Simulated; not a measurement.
# Dy4Ge8Ni4, PBE: a self-consistent calculation at fixed positions

Program: an electronic-structure code (development build), plane waves with its own PAW datasets. The cell matches entry 4310637 of the Crystallography Open Database, at 0.981 times its volume per atom.

## Input

Lengths are in Å, energies in eV and positions fractional. Keys for the starting density, mixing and convergence are left out.

```yaml
crystal:
  lattice:
    - [0.0, 8.808167, 0.0]
    - [4.151847, 0.0, 0.0]
    - [2.075923, 4.404084, -7.822471]
  atoms:
    - { symbol: Dy, position: [0.70813, 0.20813, 0.58374] }
    - { symbol: Dy, position: [0.29187, 0.79187, 0.41626] }
    - { symbol: Dy, position: [0.28309, 0.0, 0.0] }
    - { symbol: Dy, position: [0.71691, 0.0, 0.0] }
    - { symbol: Ge, position: [0.91432, 0.41432, 0.17136] }
    - { symbol: Ge, position: [0.08568, 0.58568, 0.82864] }
    - { symbol: Ge, position: [0.57863, 0.57863, 0.84274] }
    - { symbol: Ge, position: [0.42137, 0.42137, 0.15726] }
    - { symbol: Ge, position: [0.34978, 0.19068, 0.61864] }
    - { symbol: Ge, position: [0.03158, 0.19068, 0.61864] }
    - { symbol: Ge, position: [0.65022, 0.80932, 0.38136] }
    - { symbol: Ge, position: [0.96842, 0.80932, 0.38136] }
    - { symbol: Ni, position: [0.5818, 0.3466, 0.3068] }
    - { symbol: Ni, position: [0.1114, 0.3466, 0.3068] }
    - { symbol: Ni, position: [0.4182, 0.6534, 0.6932] }
    - { symbol: Ni, position: [0.8886, 0.6534, 0.6932] }
kpoints:
  mp_grid: { grid: [3, 5, 3], shift: [0.0, 0.5, 0.5] }
magnetization:
  spin_polarized: false
scf:
  occupations: { method: fermi_dirac }
  lower_state_search: "off"
hamiltonian:
  pseudopotentials: { kind: paw }
  xc: pbe
basis:
  ecutwfc: 420
```

## Result

- Free energy: -100136.2548 eV per cell, -6258.5159 eV per atom (its zero depends on the PAW datasets)
- Energy extrapolated to zero smearing: -100134.6785 eV per cell
- Valence electrons: 264
- k-points at the start of the run: 16
- Spin: not polarised

Electrons near each atom are the smooth valence density's integral over a sphere (radii in Å: Dy 1.40, Ge 1.40, Ni 1.38). The spheres may overlap, only waves up to 11 Å⁻¹ are summed, and the values aren't ionic charges.

| Atom | Electrons |
|---|---|
| Dy 1 | 18.05 |
| Dy 2 | 18.05 |
| Dy 3 | 17.85 |
| Dy 4 | 17.85 |
| Ge 5 | 12.84 |
| Ge 6 | 12.84 |
| Ge 7 | 13.22 |
| Ge 8 | 13.22 |
| Ge 9 | 13.13 |
| Ge 10 | 13.13 |
| Ge 11 | 13.13 |
| Ge 12 | 13.13 |
| Ni 13 | 17.92 |
| Ni 14 | 17.92 |
| Ni 15 | 17.92 |
| Ni 16 | 17.92 |

Long-wave Fourier components of the smooth valence density, as its integral over the cell times exp(-iG·r), in electrons:

| h k l | d, Å | Re | Im |
|---|---|---|---|
| 0 0 1 | 7.822 | -30.8 | 0.00 |
| 1 0 0 | 7.675 | -11.2 | 0.00 |
| 1 0 1 | 7.675 | -11.2 | 0.00 |
| 1 0 2 | 4.487 | -3.93 | 0.00 |
| 1 0 -1 | 4.487 | -3.93 | 0.00 |
| 2 0 1 | 4.404 | -31.9 | 0.00 |
| 0 1 0 | 4.013 | -19.5 | 0.00 |
| 0 1 1 | 4.013 | -19.5 | 0.00 |
| 0 0 2 | 3.911 | -18.8 | 0.00 |
| 2 0 0 | 3.838 | 4.11 | 0.00 |
| 2 0 2 | 3.838 | 4.11 | 0.00 |
| 1 -1 0 | 3.756 | -6.07 | 0.00 |
| 1 1 1 | 3.756 | -6.07 | 0.00 |
| 1 -1 1 | 3.386 | 1.36 | 0.00 |

This state isn't known to be the ground state.
